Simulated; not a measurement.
# Eu2Ag4P4, PBE: a self-consistent calculation at fixed positions

Program: an electronic-structure code (development build), plane waves with its own PAW datasets. The cell is a known structure type with other elements put in, at an estimated volume. It was generated, and needn't be a real material.

## Input

Lengths are in Å, energies in eV and positions fractional. Keys for the starting density, mixing and convergence are left out.

```yaml
crystal:
  lattice:
    - [4.44597316, 4.44597316, 0.0]
    - [6.66895923, 2.22298608, -5.24880837]
    - [2.22298608, 6.66895923, -5.24880837]
  atoms:
    - { symbol: Eu, position: [0.0, 0.0, 0.0] }
    - { symbol: Eu, position: [0.5, 0.5, 0.5] }
    - { symbol: Ag, position: [0.25, 0.0, 0.5] }
    - { symbol: Ag, position: [0.75, 0.5, 0.0] }
    - { symbol: Ag, position: [0.25, 0.5, 0.0] }
    - { symbol: Ag, position: [0.75, 0.0, 0.5] }
    - { symbol: P, position: [0.2684, 0.1158, 0.1158] }
    - { symbol: P, position: [0.7684, 0.6158, 0.6158] }
    - { symbol: P, position: [0.2316, 0.3842, 0.3842] }
    - { symbol: P, position: [0.7316, 0.8842, 0.8842] }
kpoints:
  mp_grid: { grid: [5, 4, 4], shift: [0.0, 0.5, 0.5] }
magnetization:
  spin_polarized: true
scf:
  occupations: { method: gaussian, width: 0.0361 }
hamiltonian:
  pseudopotentials: { kind: paw }
  xc: pbe
basis:
  ecutwfc: 420
```

## Result

- Free energy: -50922.1734 eV per cell, -5092.2173 eV per atom (its zero depends on the PAW datasets)
- Energy extrapolated to zero smearing: -50922.1717 eV per cell
- Valence electrons: 130
- k-points at the start of the run: 26
- Spin: collinear
- Total spin moment of the cell: about 14.1 μB

Electrons near each atom are the smooth valence density's integral over a sphere (radii in Å: Eu 1.40, Ag 1.40, P 1.39). The spheres may overlap, only waves up to 11 Å⁻¹ are summed, and the values aren't ionic charges. The spin moments are the program's own, from other spheres that don't overlap.

| Atom | Electrons | Spin moment, μB |
|---|---|---|
| Eu 1 | 14.75 | 6.85 |
| Eu 2 | 14.75 | 6.85 |
| Ag 3 | 18.13 | 0.00 |
| Ag 4 | 18.13 | 0.00 |
| Ag 5 | 18.13 | 0.00 |
| Ag 6 | 18.13 | 0.00 |
| P 7 | 4.48 | -0.02 |
| P 8 | 4.48 | -0.02 |
| P 9 | 4.48 | -0.02 |
| P 10 | 4.48 | -0.02 |

Long-wave Fourier components of the smooth valence density, as its integral over the cell times exp(-iG·r), in electrons:

| h k l | d, Å | Re | Im |
|---|---|---|---|
| 0 1 1 | 5.249 | -36.8 | 0.00 |
| 1 0 1 | 4.094 | 15.5 | 0.00 |
| 1 1 0 | 4.094 | 15.5 | 0.00 |
| 1 1 2 | 4.094 | 15.5 | 0.00 |
| 1 2 1 | 4.094 | 15.5 | 0.00 |
| 2 2 2 | 3.144 | -24.3 | 0.00 |
| 0 1 -1 | 3.144 | -24.3 | 0.00 |
| 1 3 2 | 2.750 | 21.2 | 0.00 |
| 1 0 -1 | 2.750 | 21.2 | 0.00 |
| 1 -1 0 | 2.750 | 21.2 | 0.00 |
| 1 2 3 | 2.750 | 21.2 | 0.00 |
| 2 1 1 | 2.697 | 64.7 | 0.00 |
| 2 3 3 | 2.697 | 64.7 | 0.00 |
| 0 2 0 | 2.697 | 64.7 | 0.00 |

This state isn't known to be the ground state.
